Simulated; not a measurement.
# BaH10C3, r2SCAN: a self-consistent calculation at fixed positions

Program: an electronic-structure code (development build), plane waves with its own PAW datasets. The system is an isolated atom, molecule or cluster in a periodic box.

## Input

Lengths are in Å, energies in eV and positions fractional. Keys for the starting density, mixing and convergence are left out.

```yaml
crystal:
  lattice:
    - [15.836112, 0.0, 0.0]
    - [0.0, 15.836112, 0.0]
    - [0.0, 0.0, 15.836112]
  atoms:
    - { symbol: Ba, position: [0.5, 0.5, 0.5] }
    - { symbol: H, position: [0.592066794, 0.592066794, 0.592066794] }
    - { symbol: C, position: [0.606722106, 0.393277894, 0.393277894] }
    - { symbol: H, position: [0.646361607, 0.353638393, 0.433215251] }
    - { symbol: H, position: [0.566784749, 0.353638393, 0.353638393] }
    - { symbol: H, position: [0.646361607, 0.433215251, 0.353638393] }
    - { symbol: C, position: [0.393277894, 0.606722106, 0.393277894] }
    - { symbol: H, position: [0.353638393, 0.646361607, 0.433215251] }
    - { symbol: H, position: [0.433215251, 0.646361607, 0.353638393] }
    - { symbol: H, position: [0.353638393, 0.566784749, 0.353638393] }
    - { symbol: C, position: [0.393277894, 0.393277894, 0.606722106] }
    - { symbol: H, position: [0.406689632, 0.406689632, 0.672887227] }
    - { symbol: H, position: [0.327112773, 0.406689632, 0.593310368] }
    - { symbol: H, position: [0.406689632, 0.327112773, 0.593310368] }
kpoints:
  mp_grid: { grid: [1, 1, 1], shift: [0.0, 0.0, 0.0] }
magnetization:
  spin_polarized: true
scf:
  occupations: { method: fermi_dirac }
hamiltonian:
  pseudopotentials: { kind: paw }
  xc: r2scan
total_charge: -1
basis:
  ecutwfc: 500
```

## Result

- Free energy: -6879.5249 eV per cell, -491.3946 eV per atom (its zero depends on the PAW datasets)
- Energy extrapolated to zero smearing: -6879.4284 eV per cell
- Valence electrons: 33
- k-points at the start of the run: 1
- Spin: collinear
- Total spin moment of the cell: about 1.0 μB

Electrons near each atom are the smooth valence density's integral over a sphere (radii in Å: Ba 1.40, H 0.66, C 1.06). The spheres may overlap, only waves up to 11 Å⁻¹ are summed, and the values aren't ionic charges. The spin moments are the program's own, from other spheres that don't overlap.

| Atom | Electrons | Spin moment, μB |
|---|---|---|
| Ba 1 | 7.34 | 0.03 |
| H 2 | 0.58 | 0.11 |
| C 3 | 4.31 | 0.05 |
| H 4 | 0.87 | 0.00 |
| H 5 | 0.88 | 0.00 |
| H 6 | 0.87 | 0.00 |
| C 7 | 4.31 | 0.05 |
| H 8 | 0.87 | 0.00 |
| H 9 | 0.87 | 0.00 |
| H 10 | 0.88 | 0.00 |
| C 11 | 4.31 | 0.05 |
| H 12 | 0.87 | 0.00 |
| H 13 | 0.87 | 0.00 |
| H 14 | 0.87 | 0.00 |

Long-wave Fourier components of the smooth valence density, as its integral over the cell times exp(-iG·r), in electrons:

| h k l | d, Å | Re | Im |
|---|---|---|---|
| 0 0 1 | 15.836 | -26.5 | -3.81 |
| 0 1 0 | 15.836 | -26.5 | -3.79 |
| 1 0 0 | 15.836 | -26.5 | -3.79 |
| 0 1 1 | 11.198 | 24.0 | 5.56 |
| 0 1 -1 | 11.198 | 19.2 | 0.00 |
| 1 0 1 | 11.198 | 24.0 | 5.56 |
| 1 0 -1 | 11.198 | 19.2 | 0.00 |
| 1 1 0 | 11.198 | 24.0 | 5.55 |
| 1 -1 0 | 11.198 | 19.2 | 0.00 |
| 1 1 1 | 9.143 | -23.2 | -11.5 |
| 1 1 -1 | 9.143 | -16.1 | 3.46 |
| 1 -1 1 | 9.143 | -16.1 | 3.50 |
| 1 -1 -1 | 9.143 | -16.1 | -3.50 |
| 0 0 2 | 7.918 | 11.7 | 5.16 |

This state isn't known to be the ground state.
